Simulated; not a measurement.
# H8Ba4, PBE: a self-consistent calculation at fixed positions

Program: an electronic-structure code (development build), plane waves with its own PAW datasets. The cell is disordered. It was generated, and needn't be a real material.

## Input

Lengths are in Å, energies in eV and positions fractional. Keys for the starting density, mixing and convergence are left out.

```yaml
crystal:
  lattice:
    - [5.952887, 0.222031, 0.174297]
    - [-1.138808, 6.672997, -0.344972]
    - [-0.303479, -0.430857, 5.837083]
  atoms:
    - { symbol: H, position: [0.01436, 0.285846, 0.383215] }
    - { symbol: H, position: [0.383251, 0.540174, 0.296775] }
    - { symbol: H, position: [0.218925, 0.379308, 0.069891] }
    - { symbol: H, position: [0.669655, 0.800564, 0.555431] }
    - { symbol: Ba, position: [0.87624, 0.025936, 0.909265] }
    - { symbol: Ba, position: [0.317935, 0.680516, 0.831866] }
    - { symbol: Ba, position: [0.803343, 0.540602, 0.179598] }
    - { symbol: Ba, position: [0.445762, 0.068796, 0.404439] }
    - { symbol: H, position: [0.44609, 0.19887, 0.000456] }
    - { symbol: H, position: [0.902199, 0.569337, 0.615793] }
    - { symbol: H, position: [0.456431, 0.455246, 0.491917] }
    - { symbol: H, position: [0.545783, 0.383506, 0.717658] }
kpoints:
  mp_grid: { grid: [3, 3, 3], shift: [0.5, 0.0, 0.5] }
magnetization:
  spin_polarized: false
scf:
  occupations: { method: fermi_dirac }
  lower_state_search: "off"
hamiltonian:
  pseudopotentials: { kind: paw }
  xc: pbe
basis:
  ecutwfc: 420
```

## Result

- Free energy: -23922.9397 eV per cell, -1993.5783 eV per atom (its zero depends on the PAW datasets)
- Energy extrapolated to zero smearing: -23922.8503 eV per cell
- Valence electrons: 48
- k-points at the start of the run: 14
- Spin: not polarised

Electrons near each atom are the smooth valence density's integral over a sphere (radii in Å: H 0.66, Ba 1.40). The spheres may overlap, only waves up to 11 Å⁻¹ are summed, and the values aren't ionic charges.

| Atom | Electrons |
|---|---|
| H 1 | 0.55 |
| H 2 | 0.54 |
| H 3 | 0.57 |
| H 4 | 0.62 |
| Ba 5 | 7.38 |
| Ba 6 | 7.40 |
| Ba 7 | 7.38 |
| Ba 8 | 7.37 |
| H 9 | 0.56 |
| H 10 | 0.57 |
| H 11 | 0.55 |
| H 12 | 0.57 |

Long-wave Fourier components of the smooth valence density, as its integral over the cell times exp(-iG·r), in electrons:

| h k l | d, Å | Re | Im |
|---|---|---|---|
| 0 1 0 | 6.671 | 0.00 | 2.54 |
| 1 0 0 | 5.902 | -4.13 | 2.37 |
| 0 0 1 | 5.817 | 4.67 | -0.56 |
| 1 -1 0 | 4.754 | -2.90 | -0.10 |
| 0 1 -1 | 4.668 | 3.13 | -0.34 |
| 1 0 -1 | 4.231 | 2.79 | 1.72 |
| 1 1 0 | 4.148 | 0.17 | 0.47 |
| 0 1 1 | 4.147 | -6.06 | 5.30 |
| 1 0 1 | 4.060 | 10.3 | 3.12 |
| 1 -1 1 | 3.778 | -6.28 | 5.65 |
| 1 -1 -1 | 3.592 | 10.9 | 3.67 |
| 1 1 -1 | 3.555 | 12.1 | -8.44 |
| 0 2 0 | 3.335 | 7.22 | -8.13 |
| 1 1 1 | 3.224 | 2.15 | 10.3 |

This state isn't known to be the ground state.
